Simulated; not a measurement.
# Bi2Cd2Au2S4, a composed functional: a self-consistent calculation at fixed positions

Program: an electronic-structure code (development build), plane waves with its own PAW datasets. The cell is a known structure type with other elements put in, then strained and with its atoms displaced. It was generated, and needn't be a real material.

## Input

Lengths are in Å, energies in eV and positions fractional. Keys for the starting density, mixing and convergence are left out.

```yaml
crystal:
  lattice:
    - [-0.069266, 4.238765, 0.126896]
    - [6.509379, -2.231405, -0.11143]
    - [0.249452, -0.30617, -9.061457]
  atoms:
    - { symbol: Bi, position: [0.307093, 0.552503, 0.318925] }
    - { symbol: Bi, position: [0.730348, 0.48146, 0.720998] }
    - { symbol: Cd, position: [0.008184, 0.027351, 0.486272] }
    - { symbol: Cd, position: [0.024787, 0.963099, 0.978036] }
    - { symbol: Au, position: [0.618388, 0.242975, 0.067995] }
    - { symbol: Au, position: [0.436759, 0.70667, 0.923962] }
    - { symbol: S, position: [0.919371, 0.842738, 0.255639] }
    - { symbol: S, position: [0.029635, 0.103835, 0.742253] }
    - { symbol: S, position: [0.343205, 0.688736, 0.558554] }
    - { symbol: S, position: [0.620039, 0.292059, 0.468958] }
kpoints:
  mp_grid: { grid: [5, 3, 2], shift: [0.0, 0.5, 0.0] }
magnetization:
  spin_polarized: false
scf:
  occupations: { method: fermi_dirac }
  lower_state_search: "off"
hamiltonian:
  pseudopotentials: { kind: paw }
  xc:
    exchange: { pbe: { weight: 1.0, kappa: 0.668, mu: 0.266 } }
    correlation: pbe
basis:
  ecutwfc: 420
```

## Result

- Free energy: -71572.6579 eV per cell, -7157.2658 eV per atom (its zero depends on the PAW datasets)
- Energy extrapolated to zero smearing: -71572.6505 eV per cell
- Valence electrons: 132
- k-points at the start of the run: 16
- Spin: not polarised

Electrons near each atom are the smooth valence density's integral over a sphere (radii in Å: Bi 1.40, Cd 1.40, Au 1.40, S 1.32). The spheres may overlap, only waves up to 11 Å⁻¹ are summed, and the values aren't ionic charges.

| Atom | Electrons |
|---|---|
| Bi 1 | 12.73 |
| Bi 2 | 12.58 |
| Cd 3 | 18.78 |
| Cd 4 | 18.91 |
| Au 5 | 17.71 |
| Au 6 | 17.80 |
| S 7 | 5.27 |
| S 8 | 5.35 |
| S 9 | 5.36 |
| S 10 | 5.30 |

Long-wave Fourier components of the smooth valence density, as its integral over the cell times exp(-iG·r), in electrons:

| h k l | d, Å | Re | Im |
|---|---|---|---|
| 0 0 1 | 9.046 | 13.0 | 3.75 |
| 0 1 0 | 6.469 | 10.7 | 3.93 |
| 0 1 1 | 5.347 | 0.28 | 2.99 |
| 0 1 -1 | 5.181 | 11.3 | 6.96 |
| 0 0 2 | 4.523 | 32.3 | 11.3 |
| 1 -1 0 | 4.059 | 21.4 | -0.18 |
| 1 0 0 | 3.984 | 4.63 | 2.04 |
| 1 -1 -1 | 3.805 | -12.2 | -9.57 |
| 0 1 2 | 3.766 | 13.8 | -3.14 |
| 1 0 -1 | 3.714 | -8.26 | 3.43 |
| 0 1 -2 | 3.650 | 56.0 | -3.06 |
| 1 -1 1 | 3.609 | -4.68 | -2.75 |
| 1 0 1 | 3.582 | -21.5 | 5.56 |
| 0 2 0 | 3.234 | 12.6 | -9.98 |

This state isn't known to be the ground state.
